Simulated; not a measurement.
# SnRhS4Cu2, PBE: a self-consistent calculation at fixed positions

Program: an electronic-structure code (development build), plane waves with its own PAW datasets. The cell is a known structure type with other elements put in, at an estimated volume. It was generated, and needn't be a real material.

## Input

Lengths are in Å, energies in eV and positions fractional. Keys for the starting density, mixing and convergence are left out.

```yaml
crystal:
  lattice:
    - [0.0, 5.487192, 0.0]
    - [5.487192, 0.0, 0.0]
    - [2.743596, 2.743596, -5.486073]
  atoms:
    - { symbol: Sn, position: [0.5, 0.5, 0.0] }
    - { symbol: Rh, position: [0.0, 0.0, 0.0] }
    - { symbol: S, position: [0.3753, 0.3753, 0.7336] }
    - { symbol: S, position: [0.6247, 0.1089, 0.2664] }
    - { symbol: S, position: [0.8911, 0.8911, 0.7336] }
    - { symbol: S, position: [0.1089, 0.6247, 0.2664] }
    - { symbol: Cu, position: [0.75, 0.25, 0.5] }
    - { symbol: Cu, position: [0.25, 0.75, 0.5] }
kpoints:
  mp_grid: { grid: [4, 4, 4], shift: [0.0, 0.0, 0.5] }
magnetization:
  spin_polarized: false
scf:
  occupations: { method: fermi_dirac, width: 0.0155 }
  lower_state_search: "off"
hamiltonian:
  pseudopotentials: { kind: paw }
  xc: pbe
basis:
  ecutwfc: 420
```

## Result

- Free energy: -29287.3303 eV per cell, -3660.9163 eV per atom (its zero depends on the PAW datasets)
- Energy extrapolated to zero smearing: -29287.3250 eV per cell
- Valence electrons: 93
- k-points at the start of the run: 11
- Spin: not polarised

Electrons near each atom are the smooth valence density's integral over a sphere (radii in Å: Sn 1.40, Rh 1.40, S 1.32, Cu 1.40). The spheres may overlap, only waves up to 11 Å⁻¹ are summed, and the values aren't ionic charges.

| Atom | Electrons |
|---|---|
| Sn 1 | 12.31 |
| Rh 2 | 16.24 |
| S 3 | 5.42 |
| S 4 | 5.42 |
| S 5 | 5.42 |
| S 6 | 5.42 |
| Cu 7 | 18.68 |
| Cu 8 | 18.68 |

Long-wave Fourier components of the smooth valence density, as its integral over the cell times exp(-iG·r), in electrons:

| h k l | d, Å | Re | Im |
|---|---|---|---|
| 0 0 1 | 5.486 | -10.5 | 0.00 |
| 0 1 0 | 4.908 | 3.74 | 0.00 |
| 0 1 1 | 4.908 | 3.74 | 0.00 |
| 1 0 0 | 4.908 | 3.74 | 0.00 |
| 1 0 1 | 4.908 | 3.74 | 0.00 |
| 1 1 1 | 3.880 | -9.61 | 0.00 |
| 1 -1 0 | 3.880 | -9.61 | 0.00 |
| 1 1 0 | 3.168 | 49.4 | 11.3 |
| 1 1 2 | 3.168 | 49.4 | -11.3 |
| 1 -1 1 | 3.168 | 49.4 | 11.3 |
| 1 -1 -1 | 3.168 | 49.4 | -11.3 |
| 0 1 2 | 3.043 | 2.25 | 0.00 |
| 0 1 -1 | 3.043 | 2.25 | 0.00 |
| 1 0 2 | 3.043 | 2.25 | 0.00 |

This state isn't known to be the ground state.
